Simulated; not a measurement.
# OCNH3, PBE: a self-consistent calculation at fixed positions

Program: an electronic-structure code (development build), plane waves with its own PAW datasets. The system is an isolated atom, molecule or cluster in a periodic box.

## Input

Lengths are in Å, energies in eV and positions fractional. Keys for the starting density, mixing and convergence are left out.

```yaml
crystal:
  lattice:
    - [11.520056, 0.0, 0.0]
    - [0.0, 11.410375, 0.0]
    - [0.0, 0.0, 12.061554]
  atoms:
    - { symbol: O, position: [0.581189466, 0.506914864, 0.553845184], spin: 0.0 }
    - { symbol: C, position: [0.512629586, 0.495473354, 0.466862406], spin: 0.0 }
    - { symbol: "N", position: [0.531610296, 0.587866373, 0.392898533], spin: 2.0 }
    - { symbol: H, position: [0.557173394, 0.566353248, 0.607101467], spin: 0.0 }
    - { symbol: H, position: [0.506570871, 0.412133627, 0.430893383], spin: 0.0 }
    - { symbol: H, position: [0.418810534, 0.503286136, 0.493184208], spin: 0.0 }
kpoints:
  mp_grid: { grid: [1, 1, 1], shift: [0.0, 0.0, 0.0] }
magnetization:
  spin_polarized: true
scf:
  occupations: { method: fermi_dirac }
hamiltonian:
  pseudopotentials: { kind: paw }
  xc: pbe
basis:
  ecutwfc: 420
```

## Result

- Free energy: -1245.7895 eV per cell, -207.6316 eV per atom (its zero depends on the PAW datasets)
- Energy extrapolated to zero smearing: -1245.7895 eV per cell
- Valence electrons: 18
- k-points at the start of the run: 1
- Spin: collinear
- Total spin moment of the cell: about 2.0 μB

Electrons near each atom are the smooth valence density's integral over a sphere (radii in Å: O 0.95, C 1.06, N 1.02, H 0.66). The spheres may overlap, only waves up to 11 Å⁻¹ are summed, and the values aren't ionic charges. The spin moments are the program's own, from other spheres that don't overlap.

| Atom | Electrons | Spin moment, μB |
|---|---|---|
| O 1 | 6.07 | 0.03 |
| C 2 | 5.31 | -0.01 |
| N 3 | 4.67 | 0.85 |
| H 4 | 1.03 | 0.00 |
| H 5 | 0.93 | 0.03 |
| H 6 | 0.84 | 0.05 |

Long-wave Fourier components of the smooth valence density, as its integral over the cell times exp(-iG·r), in electrons:

| h k l | d, Å | Re | Im |
|---|---|---|---|
| 0 0 1 | 12.062 | -15.7 | -1.86 |
| 1 0 0 | 11.520 | -16.4 | 4.16 |
| 0 1 0 | 11.410 | -16.5 | 2.65 |
| 1 0 1 | 8.331 | 13.8 | -1.61 |
| 1 0 -1 | 8.331 | 14.7 | -5.61 |
| 0 1 1 | 8.289 | 15.7 | -0.69 |
| 0 1 -1 | 8.289 | 13.3 | -3.25 |
| 1 1 0 | 8.107 | 14.2 | -6.32 |
| 1 -1 0 | 8.107 | 15.6 | -1.41 |
| 1 1 1 | 6.728 | -13.1 | 3.96 |
| 1 1 -1 | 6.728 | -12.0 | 6.41 |
| 1 -1 1 | 6.728 | -11.9 | -0.11 |
| 1 -1 -1 | 6.728 | -15.4 | 3.21 |
| 0 0 2 | 6.031 | 10.1 | 2.28 |

This state isn't known to be the ground state.
